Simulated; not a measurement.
# Hg2S4Sn, PBE: a self-consistent calculation at fixed positions

Program: an electronic-structure code (development build), plane waves with its own PAW datasets. The cell is a known structure type with other elements put in, then strained and with its atoms displaced. It was generated, and needn't be a real material.

## Input

Lengths are in Å, energies in eV and positions fractional. Keys for the starting density, mixing and convergence are left out.

```yaml
crystal:
  lattice:
    - [0.024194, 5.808718, -0.040771]
    - [5.593782, 0.024194, 0.034533]
    - [2.774446, 2.957237, -5.809886]
  atoms:
    - { symbol: Hg, position: [0.503954, 0.494811, 3.3e-05] }
    - { symbol: Hg, position: [0.24068, 0.75456, 0.494535] }
    - { symbol: S, position: [0.875256, 0.307523, 0.778576] }
    - { symbol: S, position: [0.698476, 0.655804, 0.208049] }
    - { symbol: S, position: [0.348262, 0.906507, 0.768518] }
    - { symbol: S, position: [0.095447, 0.12004, 0.240141] }
    - { symbol: Sn, position: [0.761502, 0.253431, 0.486476] }
kpoints:
  mp_grid: { grid: [4, 4, 3], shift: [0.0, 0.5, 0.0] }
magnetization:
  spin_polarized: false
scf:
  occupations: { method: fermi_dirac, width: 0.147 }
  lower_state_search: "off"
hamiltonian:
  pseudopotentials: { kind: paw }
  xc: pbe
basis:
  ecutwfc: 420
```

## Result

- Free energy: -37260.6196 eV per cell, -5322.9457 eV per atom (its zero depends on the PAW datasets)
- Energy extrapolated to zero smearing: -37260.6153 eV per cell
- Valence electrons: 78
- k-points at the start of the run: 24
- Spin: not polarised

Electrons near each atom are the smooth valence density's integral over a sphere (radii in Å: Hg 1.40, S 1.32, Sn 1.40). The spheres may overlap, only waves up to 11 Å⁻¹ are summed, and the values aren't ionic charges.

| Atom | Electrons |
|---|---|
| Hg 1 | 18.54 |
| Hg 2 | 18.47 |
| S 3 | 5.18 |
| S 4 | 5.18 |
| S 5 | 5.16 |
| S 6 | 5.32 |
| Sn 7 | 12.27 |

Long-wave Fourier components of the smooth valence density, as its integral over the cell times exp(-iG·r), in electrons:

| h k l | d, Å | Re | Im |
|---|---|---|---|
| 0 0 1 | 5.806 | -8.59 | -1.49 |
| 1 0 1 | 5.224 | -15.9 | 5.26 |
| 1 0 0 | 5.165 | -12.0 | -3.93 |
| 0 1 0 | 5.063 | -13.4 | 3.98 |
| 0 1 1 | 5.015 | -15.3 | -4.49 |
| 1 1 1 | 4.046 | -9.51 | -0.01 |
| 1 -1 0 | 4.012 | -9.30 | -1.89 |
| 1 -1 1 | 3.329 | 35.3 | -10.5 |
| 1 1 2 | 3.321 | 35.6 | 14.0 |
| 1 1 0 | 3.318 | 35.6 | -11.6 |
| 1 -1 -1 | 3.272 | 35.8 | 9.91 |
| 1 0 2 | 3.242 | -13.2 | -4.22 |
| 0 1 -1 | 3.201 | -14.6 | -5.76 |
| 1 0 -1 | 3.200 | -16.0 | 6.95 |

This state isn't known to be the ground state.
